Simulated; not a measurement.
# Ni2C4N4S4, PBE: a self-consistent calculation at fixed positions

Program: an electronic-structure code (development build), plane waves with its own PAW datasets. The cell is a known structure type with other elements put in, at an estimated volume. It was generated, and needn't be a real material.

## Input

Lengths are in Å, energies in eV and positions fractional. Keys for the starting density, mixing and convergence are left out.

```yaml
crystal:
  lattice:
    - [3.9208767, 0.0, 0.0]
    - [1.66260521, 5.19375297, 0.0]
    - [1.04380828, 2.2129547, 11.90172418]
  atoms:
    - { symbol: Ni, position: [0.0, 0.0, 0.0] }
    - { symbol: Ni, position: [0.0, 0.0, 0.5] }
    - { symbol: C, position: [0.22451, 0.51547, 0.39378] }
    - { symbol: C, position: [0.22451, 0.51547, 0.89378] }
    - { symbol: C, position: [0.77549, 0.48453, 0.10622] }
    - { symbol: C, position: [0.77549, 0.48453, 0.60622] }
    - { symbol: "N", position: [0.84415, 0.28463, 0.079305] }
    - { symbol: "N", position: [0.84415, 0.28463, 0.579305] }
    - { symbol: "N", position: [0.15585, 0.71537, 0.420695] }
    - { symbol: "N", position: [0.15585, 0.71537, 0.920695] }
    - { symbol: S, position: [0.32667, 0.22294, 0.357715] }
    - { symbol: S, position: [0.32667, 0.22294, 0.857715] }
    - { symbol: S, position: [0.67333, 0.77706, 0.142285] }
    - { symbol: S, position: [0.67333, 0.77706, 0.642285] }
kpoints:
  mp_grid: { grid: [5, 4, 2], shift: [0.0, 0.0, 0.5] }
magnetization:
  spin_polarized: false
scf:
  occupations: { method: fermi_dirac }
hamiltonian:
  pseudopotentials: { kind: paw }
  xc: pbe
total_charge: 1
basis:
  ecutwfc: 420
```

## Result

- Free energy: -17827.1511 eV per cell, -1273.3679 eV per atom (its zero depends on the PAW datasets)
- Energy extrapolated to zero smearing: -17827.0251 eV per cell
- Valence electrons: 95
- k-points at the start of the run: 20
- Spin: not polarised

Electrons near each atom are the smooth valence density's integral over a sphere (radii in Å: Ni 1.38, C 1.06, N 1.02, S 1.32). The spheres may overlap, only waves up to 11 Å⁻¹ are summed, and the values aren't ionic charges.

| Atom | Electrons |
|---|---|
| Ni 1 | 17.70 |
| Ni 2 | 17.70 |
| C 3 | 4.88 |
| C 4 | 4.88 |
| C 5 | 4.88 |
| C 6 | 4.88 |
| N 7 | 5.39 |
| N 8 | 5.39 |
| N 9 | 5.39 |
| N 10 | 5.39 |
| S 11 | 5.50 |
| S 12 | 5.50 |
| S 13 | 5.50 |
| S 14 | 5.50 |

Long-wave Fourier components of the smooth valence density, as its integral over the cell times exp(-iG·r), in electrons:

| h k l | d, Å | Re | Im |
|---|---|---|---|
| 0 0 2 | 5.951 | 41.8 | 0.00 |
| 0 1 0 | 5.106 | 18.6 | 0.00 |
| 0 1 2 | 4.281 | 26.1 | 0.00 |
| 1 0 0 | 3.733 | 33.6 | 0.00 |
| 0 1 -2 | 3.566 | 25.1 | 0.00 |
| 1 1 0 | 3.554 | 26.3 | 0.00 |
| 1 1 2 | 3.279 | 14.0 | 0.00 |
| 1 0 2 | 3.201 | 61.6 | 0.00 |
| 1 0 -2 | 3.125 | 5.15 | 0.00 |
| 0 0 4 | 2.975 | 4.64 | 0.00 |
| 1 1 -2 | 2.864 | 51.8 | 0.00 |
| 0 1 4 | 2.803 | 17.9 | 0.00 |
| 1 -1 0 | 2.663 | 18.7 | 0.00 |
| 0 2 0 | 2.553 | 14.1 | 0.00 |

This state isn't known to be the ground state.
